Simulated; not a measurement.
# Pt4Sn4Hf4Ge2Ag4Li2, PBE: a self-consistent calculation at fixed positions

Program: an electronic-structure code (development build), plane waves with its own PAW datasets. The cell is a stack of two films. It was generated, and needn't be a real material.

## Input

Lengths are in Å, energies in eV and positions fractional. Keys for the starting density, mixing and convergence are left out.

```yaml
crystal:
  lattice:
    - [4.524395, -0.00362, 0.019234]
    - [2.265332, -3.854458, 0.053971]
    - [0.09768, -0.260095, 23.251988]
  atoms:
    - { symbol: Pt, position: [0.293904, 0.618275, 0.118915] }
    - { symbol: Pt, position: [0.576612, 0.070786, 0.279258] }
    - { symbol: Pt, position: [0.941327, 0.356965, 0.435963] }
    - { symbol: Pt, position: [0.326022, 0.642033, 0.599023] }
    - { symbol: Sn, position: [0.593186, 0.041438, 0.038299] }
    - { symbol: Sn, position: [0.919107, 0.409662, 0.192115] }
    - { symbol: Sn, position: [0.280961, 0.722661, 0.363724] }
    - { symbol: Sn, position: [0.612497, 0.033155, 0.515512] }
    - { symbol: Hf, position: [0.897213, 0.390278, 0.076606] }
    - { symbol: Hf, position: [0.243518, 0.735233, 0.236935] }
    - { symbol: Hf, position: [0.55028, 0.059999, 0.406013] }
    - { symbol: Hf, position: [0.915121, 0.354807, 0.561288] }
    - { symbol: Ge, position: [0.959633, 0.128461, 0.67053] }
    - { symbol: Ge, position: [0.319282, 0.405903, 0.833796] }
    - { symbol: Ag, position: [0.335543, 0.373871, 0.713548] }
    - { symbol: Ag, position: [0.659008, 0.697666, 0.871916] }
    - { symbol: Ag, position: [0.998185, 0.112465, 0.788558] }
    - { symbol: Ag, position: [0.321213, 0.434451, 0.949204] }
    - { symbol: Li, position: [0.668191, 0.792708, 0.758746] }
    - { symbol: Li, position: [0.972326, 0.131082, 0.917723] }
kpoints:
  mp_grid: { grid: [5, 5, 1], shift: [0.5, 0.5, 0.0] }
magnetization:
  spin_polarized: false
scf:
  occupations: { method: fermi_dirac, width: 0.0264 }
  lower_state_search: "off"
hamiltonian:
  pseudopotentials: { kind: paw }
  xc: pbe
basis:
  ecutwfc: 420
```

## Result

- Free energy: -176436.7074 eV per cell, -8821.8354 eV per atom (its zero depends on the PAW datasets)
- Energy extrapolated to zero smearing: -176436.6951 eV per cell
- Valence electrons: 342
- k-points at the start of the run: 13
- Spin: not polarised

Electrons near each atom are the smooth valence density's integral over a sphere (radii in Å: Pt 1.40, Sn 1.40, Hf 1.40, Ge 1.40, Ag 1.40, Li 1.40). The spheres may overlap, only waves up to 11 Å⁻¹ are summed, and the values aren't ionic charges.

| Atom | Electrons |
|---|---|
| Pt 1 | 17.07 |
| Pt 2 | 16.93 |
| Pt 3 | 17.09 |
| Pt 4 | 17.06 |
| Sn 5 | 12.55 |
| Sn 6 | 12.52 |
| Sn 7 | 12.46 |
| Sn 8 | 12.54 |
| Hf 9 | 24.23 |
| Hf 10 | 24.10 |
| Hf 11 | 24.40 |
| Hf 12 | 24.21 |
| Ge 13 | 12.91 |
| Ge 14 | 12.90 |
| Ag 15 | 18.13 |
| Ag 16 | 18.10 |
| Ag 17 | 18.11 |
| Ag 18 | 18.10 |
| Li 19 | 2.88 |
| Li 20 | 2.80 |

Long-wave Fourier components of the smooth valence density, as its integral over the cell times exp(-iG·r), in electrons:

| h k l | d, Å | Re | Im |
|---|---|---|---|
| 0 0 1 | 23.247 | -11.6 | -9.12 |
| 0 0 2 | 11.623 | -1.16 | -5.48 |
| 0 0 3 | 7.749 | -17.7 | -7.85 |
| 0 0 4 | 5.812 | -13.4 | -16.8 |
| 0 0 5 | 4.649 | 15.0 | -24.3 |
| 1 1 0 | 3.904 | 8.29 | 1.18 |
| 1 0 0 | 3.899 | -3.31 | -16.4 |
| 0 0 6 | 3.874 | -69.5 | -30.1 |
| 1 1 1 | 3.862 | 6.01 | 10.9 |
| 0 1 0 | 3.852 | -32.8 | -38.5 |
| 1 0 -1 | 3.848 | -1.74 | -24.3 |
| 1 0 1 | 3.842 | -0.24 | 2.76 |
| 1 1 -1 | 3.838 | -4.70 | 3.68 |
| 0 1 1 | 3.814 | -2.72 | 3.06 |

This state isn't known to be the ground state.
